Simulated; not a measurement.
# Ta5As4, PBE: a self-consistent calculation at fixed positions

Program: an electronic-structure code (development build), plane waves with its own PAW datasets. The cell is strained, with displaced atoms. It was generated, and needn't be a real material.

## Input

Lengths are in Å, energies in eV and positions fractional. Keys for the starting density, mixing and convergence are left out.

```yaml
crystal:
  lattice:
    - [0.005109, 0.003807, 3.39597]
    - [4.827472, -4.833211, 1.699846]
    - [4.834953, 4.845801, -1.685249]
  atoms:
    - { symbol: Ta, position: [0.019591, 0.009861, 0.986495] }
    - { symbol: As, position: [0.304751, 0.767787, 0.319391] }
    - { symbol: As, position: [0.065511, 0.640558, 0.77588] }
    - { symbol: As, position: [0.741304, 0.230438, 0.683621] }
    - { symbol: As, position: [0.988832, 0.329172, 0.254082] }
    - { symbol: Ta, position: [0.415099, 0.937748, 0.691618] }
    - { symbol: Ta, position: [0.255065, 0.339283, 0.955333] }
    - { symbol: Ta, position: [0.661372, 0.061667, 0.351985] }
    - { symbol: Ta, position: [0.690043, 0.700911, 0.074682] }
kpoints:
  mp_grid: { grid: [6, 3, 3], shift: [0.5, 0.0, 0.5] }
magnetization:
  spin_polarized: false
scf:
  occupations: { method: gaussian, width: 0.2499 }
  lower_state_search: "off"
hamiltonian:
  pseudopotentials: { kind: paw }
  xc: pbe
basis:
  ecutwfc: 420
```

## Result

- Free energy: -69088.3245 eV per cell, -7676.4805 eV per atom (its zero depends on the PAW datasets)
- Energy extrapolated to zero smearing: -69088.2804 eV per cell
- Valence electrons: 125
- k-points at the start of the run: 27
- Spin: not polarised

Electrons near each atom are the smooth valence density's integral over a sphere (radii in Å: Ta 1.40, As 1.40). The spheres may overlap, only waves up to 11 Å⁻¹ are summed, and the values aren't ionic charges.

| Atom | Electrons |
|---|---|
| Ta 1 | 11.68 |
| As 2 | 14.61 |
| As 3 | 14.43 |
| As 4 | 14.59 |
| As 5 | 14.41 |
| Ta 6 | 11.49 |
| Ta 7 | 11.55 |
| Ta 8 | 11.41 |
| Ta 9 | 11.60 |

Long-wave Fourier components of the smooth valence density, as its integral over the cell times exp(-iG·r), in electrons:

| h k l | d, Å | Re | Im |
|---|---|---|---|
| 0 0 1 | 6.848 | 11.8 | 0.41 |
| 0 1 0 | 6.831 | 10.6 | -0.88 |
| 0 1 -1 | 4.841 | -11.1 | 2.10 |
| 0 1 1 | 4.831 | -6.58 | 2.47 |
| 0 0 2 | 3.424 | -24.8 | 5.75 |
| 0 2 0 | 3.415 | -20.3 | -0.25 |
| 1 1 0 | 3.207 | 2.54 | -2.81 |
| 1 0 0 | 3.207 | 10.3 | -1.82 |
| 1 1 -1 | 3.202 | 7.58 | -1.42 |
| 1 0 -1 | 3.201 | 12.4 | -5.63 |
| 0 1 -2 | 3.064 | 10.3 | -1.18 |
| 0 2 -1 | 3.059 | -8.73 | -5.63 |
| 0 1 2 | 3.058 | 0.59 | -0.57 |
| 0 2 1 | 3.054 | 13.6 | 7.40 |

This state isn't known to be the ground state.
